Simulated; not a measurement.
# V5Ir15, a composed functional +U: a self-consistent calculation at fixed positions

Program: an electronic-structure code (development build), plane waves with its own PAW datasets. The cell is a slab in vacuum. It was generated, and needn't be a real material.

## Input

Lengths are in Å, energies in eV and positions fractional. Keys for the starting density, mixing and convergence are left out.

```yaml
crystal:
  lattice:
    - [3.916509, 0.0, 0.0]
    - [-0.065634, -3.869631, 0.0]
    - [0.0, 0.0, 34.66108667]
  atoms:
    - { symbol: V, position: [0.986822, 0.977465, 0.24773581], spin: 2.0 }
    - { symbol: V, position: [0.99324, 0.882755, 0.36361399], spin: 2.0 }
    - { symbol: V, position: [0.997851, 0.943974, 0.47449908], spin: 2.0 }
    - { symbol: V, position: [0.004573, 0.889063, 0.5784918], spin: 2.0 }
    - { symbol: V, position: [0.935496, 0.858213, 0.70035366], spin: 2.0 }
    - { symbol: Ir, position: [0.457931, 0.991195, 0.31140818], spin: 1.0 }
    - { symbol: Ir, position: [0.430594, 0.965384, 0.4179939], spin: 1.0 }
    - { symbol: Ir, position: [0.43188, 0.990285, 0.52668679], spin: 1.0 }
    - { symbol: Ir, position: [0.462939, 0.957843, 0.63814119], spin: 1.0 }
    - { symbol: Ir, position: [0.449928, 0.993335, 0.75476822], spin: 1.0 }
    - { symbol: Ir, position: [0.991281, 0.427074, 0.30577175], spin: 1.0 }
    - { symbol: Ir, position: [0.063957, 0.397271, 0.42411696], spin: 1.0 }
    - { symbol: Ir, position: [0.931843, 0.413346, 0.52261814], spin: 1.0 }
    - { symbol: Ir, position: [0.872177, 0.395838, 0.63716714], spin: 1.0 }
    - { symbol: Ir, position: [0.870951, 0.429681, 0.75110116], spin: 1.0 }
    - { symbol: Ir, position: [0.498328, 0.427761, 0.24523178], spin: 1.0 }
    - { symbol: Ir, position: [0.446016, 0.545492, 0.34863865], spin: 1.0 }
    - { symbol: Ir, position: [0.493028, 0.405344, 0.47098872], spin: 1.0 }
    - { symbol: Ir, position: [0.537951, 0.442612, 0.58664406], spin: 1.0 }
    - { symbol: Ir, position: [0.535847, 0.377525, 0.70069541], spin: 1.0 }
kpoints:
  mp_grid: { grid: [5, 5, 1], shift: [0.5, 0.5, 0.0] }
magnetization:
  spin_polarized: true
scf:
  occupations: { method: fermi_dirac }
hamiltonian:
  pseudopotentials: { kind: paw }
  xc: { exchange: { pbe: 0.33, rpbe: 0.67 }, correlation: pbe }
  hubbard:
    projectors: all-electron-ortho-atomic
    sites:
      - { species: Ir, l: d, u_eff: 2.71 }
      - { species: V, l: d, u_eff: 6.21 }
efield:
  axis: 3
  dipole_correction: true
basis:
  ecutwfc: 420
```

## Result

- Free energy: -193673.0283 eV per cell, -9683.6514 eV per atom (its zero depends on the PAW datasets)
- Energy extrapolated to zero smearing: -193672.7671 eV per cell
- Valence electrons: 320
- k-points at the start of the run: 13
- Spin: collinear

Electrons near each atom are the smooth valence density's integral over a sphere (radii in Å: V 1.40, Ir 1.40). The spheres may overlap, only waves up to 11 Å⁻¹ are summed, and the values aren't ionic charges. The spin moments are the program's own, from other spheres that don't overlap.

| Atom | Electrons | Spin moment, μB |
|---|---|---|
| V 1 | 11.83 | 2.46 |
| V 2 | 12.53 | 2.10 |
| V 3 | 12.59 | 2.10 |
| V 4 | 12.29 | 2.31 |
| V 5 | 12.33 | 2.20 |
| Ir 6 | 16.67 | -0.33 |
| Ir 7 | 16.47 | -0.28 |
| Ir 8 | 16.35 | -0.29 |
| Ir 9 | 16.29 | -0.26 |
| Ir 10 | 16.15 | -0.53 |
| Ir 11 | 16.40 | -0.43 |
| Ir 12 | 16.62 | -0.25 |
| Ir 13 | 16.38 | -0.29 |
| Ir 14 | 16.59 | -0.35 |
| Ir 15 | 16.47 | -0.47 |
| Ir 16 | 15.92 | -0.48 |
| Ir 17 | 16.90 | -0.41 |
| Ir 18 | 16.60 | -0.13 |
| Ir 19 | 16.51 | -0.29 |
| Ir 20 | 16.65 | -0.38 |

Long-wave Fourier components of the smooth valence density, as its integral over the cell times exp(-iG·r), in electrons:

| h k l | d, Å | Re | Im |
|---|---|---|---|
| 0 0 1 | 34.661 | -179 | 1.92 |
| 0 0 2 | 17.331 | -31.5 | 2.88 |
| 0 0 3 | 11.554 | 45.5 | -4.15 |
| 0 0 4 | 8.665 | 38.2 | -3.81 |
| 0 0 5 | 6.932 | -26.9 | 5.46 |
| 0 0 6 | 5.777 | -23.0 | 9.33 |
| 0 0 7 | 4.952 | 2.87 | -22.1 |
| 0 0 8 | 4.333 | 21.2 | 11.1 |
| 1 0 0 | 3.916 | -18.4 | 4.38 |
| 1 0 1 | 3.891 | -19.9 | -1.37 |
| 1 0 -1 | 3.891 | 33.4 | 9.49 |
| 0 1 0 | 3.870 | -5.16 | -20.6 |
| 0 0 9 | 3.851 | 11.3 | 15.0 |
| 0 1 1 | 3.846 | 6.77 | 11.6 |

This state isn't known to be the ground state.
